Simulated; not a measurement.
# Li2PbSiS4, a composed functional: a self-consistent calculation at fixed positions

Program: an electronic-structure code (development build), plane waves with its own PAW datasets. The cell is strained, with displaced atoms. It was generated, and needn't be a real material.

## Input

Lengths are in Å, energies in eV and positions fractional. Keys for the starting density, mixing and convergence are left out.

```yaml
crystal:
  lattice:
    - [-3.183918, 3.047911, 3.824555]
    - [3.300896, -3.048279, 3.922607]
    - [3.115838, 2.980199, -3.824862]
  atoms:
    - { symbol: Li, position: [0.747646, 0.243771, 0.500599] }
    - { symbol: Li, position: [0.272992, 0.752081, 0.512939] }
    - { symbol: Pb, position: [0.478449, 0.4892, 0.999381] }
    - { symbol: Si, position: [0.010225, 0.999156, 0.000854] }
    - { symbol: S, position: [0.351444, 0.337168, 0.387511] }
    - { symbol: S, position: [0.652082, 0.038642, 0.002499] }
    - { symbol: S, position: [0.963905, 0.96092, 0.608274] }
    - { symbol: S, position: [0.023213, 0.64757, 0.983071] }
kpoints:
  mp_grid: { grid: [4, 4, 4], shift: [0.0, 0.0, 0.0] }
magnetization:
  spin_polarized: false
scf:
  occupations: { method: cold, width: 0.1136 }
  lower_state_search: "off"
hamiltonian:
  pseudopotentials: { kind: paw }
  xc: { exchange: r2scan, correlation: pbesol }
basis:
  ecutwfc: 500
```

## Result

- Free energy: -16631.1198 eV per cell, -2078.8900 eV per atom (its zero depends on the PAW datasets)
- Energy extrapolated to zero smearing: -16631.1198 eV per cell
- Valence electrons: 48
- k-points at the start of the run: 36
- Spin: not polarised

Electrons near each atom are the smooth valence density's integral over a sphere (radii in Å: Li 1.40, Pb 1.40, Si 1.40, S 1.32). The spheres may overlap, only waves up to 11 Å⁻¹ are summed, and the values aren't ionic charges.

| Atom | Electrons |
|---|---|
| Li 1 | 3.11 |
| Li 2 | 2.97 |
| Pb 3 | 11.80 |
| Si 4 | 4.37 |
| S 5 | 5.60 |
| S 6 | 5.54 |
| S 7 | 5.58 |
| S 8 | 5.57 |

Long-wave Fourier components of the smooth valence density, as its integral over the cell times exp(-iG·r), in electrons:

| h k l | d, Å | Re | Im |
|---|---|---|---|
| 0 1 0 | 5.015 | -4.38 | -0.95 |
| 1 0 -1 | 4.867 | -4.66 | -1.54 |
| 1 0 0 | 4.757 | -4.96 | -1.08 |
| 0 1 -1 | 4.755 | -4.50 | 0.01 |
| 1 -1 0 | 4.441 | 9.81 | 0.21 |
| 0 0 1 | 4.345 | 9.41 | 0.52 |
| 1 1 -1 | 3.872 | 0.94 | 1.73 |
| 1 -1 -1 | 3.207 | 3.83 | 0.66 |
| 1 -1 1 | 3.014 | 4.15 | -0.09 |
| 0 2 -1 | 2.949 | 11.6 | -7.39 |
| 1 1 0 | 2.921 | 10.8 | 9.47 |
| 2 0 -1 | 2.889 | 10.9 | -6.58 |
| 1 1 -2 | 2.861 | 11.3 | 9.79 |
| 1 -2 0 | 2.704 | -7.04 | 4.66 |

This state isn't known to be the ground state.
